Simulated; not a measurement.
# Al3Bi3Te6, r2SCAN: a self-consistent calculation at fixed positions

Program: an electronic-structure code (development build), plane waves with its own PAW datasets. The cell is a known structure type with other elements put in, then strained and with its atoms displaced. It was generated, and needn't be a real material.

## Input

Lengths are in Å, energies in eV and positions fractional. Keys for the starting density, mixing and convergence are left out.

```yaml
crystal:
  lattice:
    - [2.30332, 3.862127, 0.019321]
    - [-2.091491, 3.739828, 0.03263]
    - [-0.061807, 0.139297, 20.09074]
  atoms:
    - { symbol: Al, position: [0.011431, 0.002146, 0.495392] }
    - { symbol: Al, position: [0.34147, 0.33862, 0.664773] }
    - { symbol: Al, position: [0.640694, 0.697001, 0.331782] }
    - { symbol: Bi, position: [0.007794, 0.966632, 0.997151] }
    - { symbol: Bi, position: [0.340244, 0.327471, 0.162679] }
    - { symbol: Bi, position: [0.652666, 0.69473, 0.842387] }
    - { symbol: Te, position: [0.98734, 0.003562, 0.249602] }
    - { symbol: Te, position: [0.004822, 0.973607, 0.74619] }
    - { symbol: Te, position: [0.32683, 0.344293, 0.419893] }
    - { symbol: Te, position: [0.662559, 0.680312, 0.578105] }
    - { symbol: Te, position: [0.313967, 0.345662, 0.914077] }
    - { symbol: Te, position: [0.655836, 0.663329, 0.083899] }
kpoints:
  mp_grid: { grid: [5, 5, 1], shift: [0.5, 0.0, 0.5] }
magnetization:
  spin_polarized: false
scf:
  occupations: { method: fermi_dirac, width: 0.1022 }
  lower_state_search: "off"
hamiltonian:
  pseudopotentials: { kind: paw }
  xc: r2scan
basis:
  ecutwfc: 500
```

## Result

- Free energy: -80822.9252 eV per cell, -6735.2438 eV per atom (its zero depends on the PAW datasets)
- Energy extrapolated to zero smearing: -80822.8215 eV per cell
- Valence electrons: 150
- k-points at the start of the run: 13
- Spin: not polarised

Electrons near each atom are the smooth valence density's integral over a sphere (radii in Å: Al 1.40, Bi 1.40, Te 1.40). The spheres may overlap, only waves up to 11 Å⁻¹ are summed, and the values aren't ionic charges.

| Atom | Electrons |
|---|---|
| Al 1 | 1.72 |
| Al 2 | 1.69 |
| Al 3 | 1.70 |
| Bi 4 | 12.89 |
| Bi 5 | 12.85 |
| Bi 6 | 12.87 |
| Te 7 | 14.13 |
| Te 8 | 14.10 |
| Te 9 | 14.11 |
| Te 10 | 14.09 |
| Te 11 | 14.26 |
| Te 12 | 14.20 |

Long-wave Fourier components of the smooth valence density, as its integral over the cell times exp(-iG·r), in electrons:

| h k l | d, Å | Re | Im |
|---|---|---|---|
| 0 0 1 | 20.089 | 23.8 | -0.10 |
| 0 0 2 | 10.044 | 2.88 | 0.56 |
| 0 0 3 | 6.696 | -12.7 | 1.83 |
| 0 0 4 | 5.022 | -1.51 | 2.58 |
| 0 0 5 | 4.018 | 10.8 | 0.04 |
| 1 0 0 | 3.895 | -0.57 | -1.68 |
| 1 0 1 | 3.825 | -6.56 | -0.11 |
| 1 0 -1 | 3.823 | 14.5 | -1.49 |
| 1 1 0 | 3.796 | -0.68 | 3.94 |
| 1 1 1 | 3.740 | 14.9 | -0.93 |
| 1 1 -1 | 3.721 | -6.45 | 1.99 |
| 0 1 0 | 3.712 | 0.88 | 5.34 |
| 0 1 1 | 3.658 | -11.3 | 3.33 |
| 0 1 -1 | 3.642 | 18.7 | 0.61 |

This state isn't known to be the ground state.
